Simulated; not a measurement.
# I6PdRbCs, PBE: a self-consistent calculation at fixed positions

Program: an electronic-structure code (development build), plane waves with its own PAW datasets. The cell is a crystal's, with a point defect. It was generated, and needn't be a real material.

## Input

Lengths are in Å, energies in eV and positions fractional. Keys for the starting density, mixing and convergence are left out.

```yaml
crystal:
  lattice:
    - [0.000289, 5.471576, 5.479398]
    - [5.486274, -0.002109, 5.481796]
    - [5.486064, 5.473765, -0.0019]
  atoms:
    - { symbol: I, position: [0.782711, 0.232048, 0.23406] }
    - { symbol: I, position: [0.273985, 0.709202, 0.212078] }
    - { symbol: I, position: [0.216004, 0.757997, 0.781765] }
    - { symbol: I, position: [0.786455, 0.252854, 0.724063] }
    - { symbol: I, position: [0.235001, 0.233454, 0.77312] }
    - { symbol: I, position: [0.775356, 0.716111, 0.25374] }
    - { symbol: Pd, position: [0.968445, 0.999075, 0.034335] }
    - { symbol: Rb, position: [0.248241, 0.262288, 0.255616] }
    - { symbol: Cs, position: [0.796513, 0.723298, 0.742761] }
kpoints:
  mp_grid: { grid: [3, 3, 3], shift: [0.0, 0.0, 0.0] }
magnetization:
  spin_polarized: false
scf:
  occupations: { method: cold, width: 0.1687 }
  lower_state_search: "off"
hamiltonian:
  pseudopotentials: { kind: paw }
  xc: pbe
basis:
  ecutwfc: 420
```

## Result

- Free energy: -60993.8979 eV per cell, -6777.0998 eV per atom (its zero depends on the PAW datasets)
- Energy extrapolated to zero smearing: -60993.9050 eV per cell
- Valence electrons: 138
- k-points at the start of the run: 14
- Spin: not polarised

Electrons near each atom are the smooth valence density's integral over a sphere (radii in Å: I 1.40, Pd 1.40, Rb 1.40, Cs 1.40). The spheres may overlap, only waves up to 11 Å⁻¹ are summed, and the values aren't ionic charges.

| Atom | Electrons |
|---|---|
| I 1 | 15.22 |
| I 2 | 15.09 |
| I 3 | 15.10 |
| I 4 | 15.08 |
| I 5 | 15.08 |
| I 6 | 15.11 |
| Pd 7 | 17.46 |
| Rb 8 | 7.46 |
| Cs 9 | 6.71 |

Long-wave Fourier components of the smooth valence density, as its integral over the cell times exp(-iG·r), in electrons:

| h k l | d, Å | Re | Im |
|---|---|---|---|
| 0 1 0 | 6.330 | 11.2 | -1.08 |
| 0 0 1 | 6.330 | 22.5 | -4.00 |
| 1 1 1 | 6.327 | 23.6 | 1.09 |
| 1 0 0 | 6.326 | 28.9 | 2.07 |
| 0 1 1 | 5.486 | 29.4 | 7.64 |
| 1 1 0 | 5.481 | 30.2 | -0.18 |
| 1 0 1 | 5.474 | 30.9 | -3.51 |
| 1 2 1 | 3.878 | -2.72 | -0.32 |
| 1 0 -1 | 3.877 | -2.18 | -7.45 |
| 1 1 2 | 3.875 | 0.95 | -11.1 |
| 1 -1 0 | 3.875 | -0.31 | 4.65 |
| 0 1 -1 | 3.875 | -0.66 | 1.37 |
| 2 1 1 | 3.872 | -0.94 | 1.37 |
| 0 2 1 | 3.308 | -1.99 | -4.96 |

This state isn't known to be the ground state.
